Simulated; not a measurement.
# Au4Si4Tm2, r2SCAN: a self-consistent calculation at fixed positions

Program: an electronic-structure code (development build), plane waves with its own PAW datasets. The cell is a known structure type with other elements put in, at an estimated volume. It was generated, and needn't be a real material.

## Input

Lengths are in Å, energies in eV and positions fractional. Keys for the starting density, mixing and convergence are left out.

```yaml
crystal:
  lattice:
    - [0.0, 4.21635407, 0.0]
    - [4.21635407, 0.0, 0.0]
    - [4.21635407, 4.21635407, -10.01179528]
  atoms:
    - { symbol: Au, position: [0.75, 0.25, 0.25], spin: 0.0 }
    - { symbol: Au, position: [0.75, 0.25, 0.75], spin: 0.0 }
    - { symbol: Au, position: [0.25, 0.75, 0.25], spin: 0.0 }
    - { symbol: Au, position: [0.25, 0.75, 0.75], spin: 0.0 }
    - { symbol: Si, position: [0.3877, 0.3877, 0.1123], spin: 0.0 }
    - { symbol: Si, position: [0.3877, 0.3877, 0.6123], spin: 0.0 }
    - { symbol: Si, position: [0.6123, 0.6123, 0.3877], spin: 0.0 }
    - { symbol: Si, position: [0.6123, 0.6123, 0.8877], spin: 0.0 }
    - { symbol: Tm, position: [0.0, 0.0, 0.0], spin: 2.0 }
    - { symbol: Tm, position: [0.0, 0.0, 0.5], spin: -2.0 }
kpoints:
  mp_grid: { grid: [5, 5, 2], shift: [0.0, 0.0, 0.0] }
magnetization:
  spin_polarized: true
scf:
  occupations: { method: fermi_dirac, width: 0.0155 }
hamiltonian:
  pseudopotentials: { kind: paw }
  xc: r2scan
basis:
  ecutwfc: 500
```

## Result

- Free energy: -81061.5899 eV per cell, -8106.1590 eV per atom (its zero depends on the PAW datasets)
- Energy extrapolated to zero smearing: -81061.5827 eV per cell
- Valence electrons: 138
- k-points at the start of the run: 26 (the crystal's symmetry wasn't imposed)
- Spin: collinear
- Total spin moment of the cell: about 0.0 μB

Electrons near each atom are the smooth valence density's integral over a sphere (radii in Å: Au 1.40, Si 1.40, Tm 1.40). The spheres may overlap, only waves up to 11 Å⁻¹ are summed, and the values aren't ionic charges. The spin moments are the program's own, from other spheres that don't overlap.

| Atom | Electrons | Spin moment, μB |
|---|---|---|
| Au 1 | 18.14 | 0.00 |
| Au 2 | 18.14 | 0.00 |
| Au 3 | 18.14 | 0.00 |
| Au 4 | 18.14 | 0.00 |
| Si 5 | 3.76 | 0.00 |
| Si 6 | 3.76 | 0.00 |
| Si 7 | 3.76 | 0.00 |
| Si 8 | 3.76 | 0.00 |
| Tm 9 | 20.75 | 1.52 |
| Tm 10 | 20.75 | -1.52 |

Long-wave Fourier components of the smooth valence density, as its integral over the cell times exp(-iG·r), in electrons:

| h k l | d, Å | Re | Im |
|---|---|---|---|
| 0 0 2 | 5.006 | -22.4 | 0.00 |
| 0 1 0 | 3.886 | 29.9 | 0.00 |
| 0 1 2 | 3.886 | 29.9 | 0.00 |
| 1 0 0 | 3.886 | 29.9 | 0.00 |
| 1 0 2 | 3.886 | 29.9 | 0.00 |
| 1 1 2 | 2.981 | -11.3 | 0.00 |
| 1 -1 0 | 2.981 | -11.3 | 0.00 |
| 0 1 4 | 2.617 | 30.0 | 0.00 |
| 0 1 -2 | 2.617 | 30.0 | 0.00 |
| 1 0 4 | 2.617 | 30.0 | 0.00 |
| 1 0 -2 | 2.617 | 30.0 | 0.00 |
| 1 1 0 | 2.562 | 68.7 | 0.00 |
| 1 1 4 | 2.562 | 68.7 | 0.00 |
| 1 -1 2 | 2.562 | 68.7 | 0.00 |

This state isn't known to be the ground state. An open f shell has many self-consistent states, and a run often ends in a higher one.
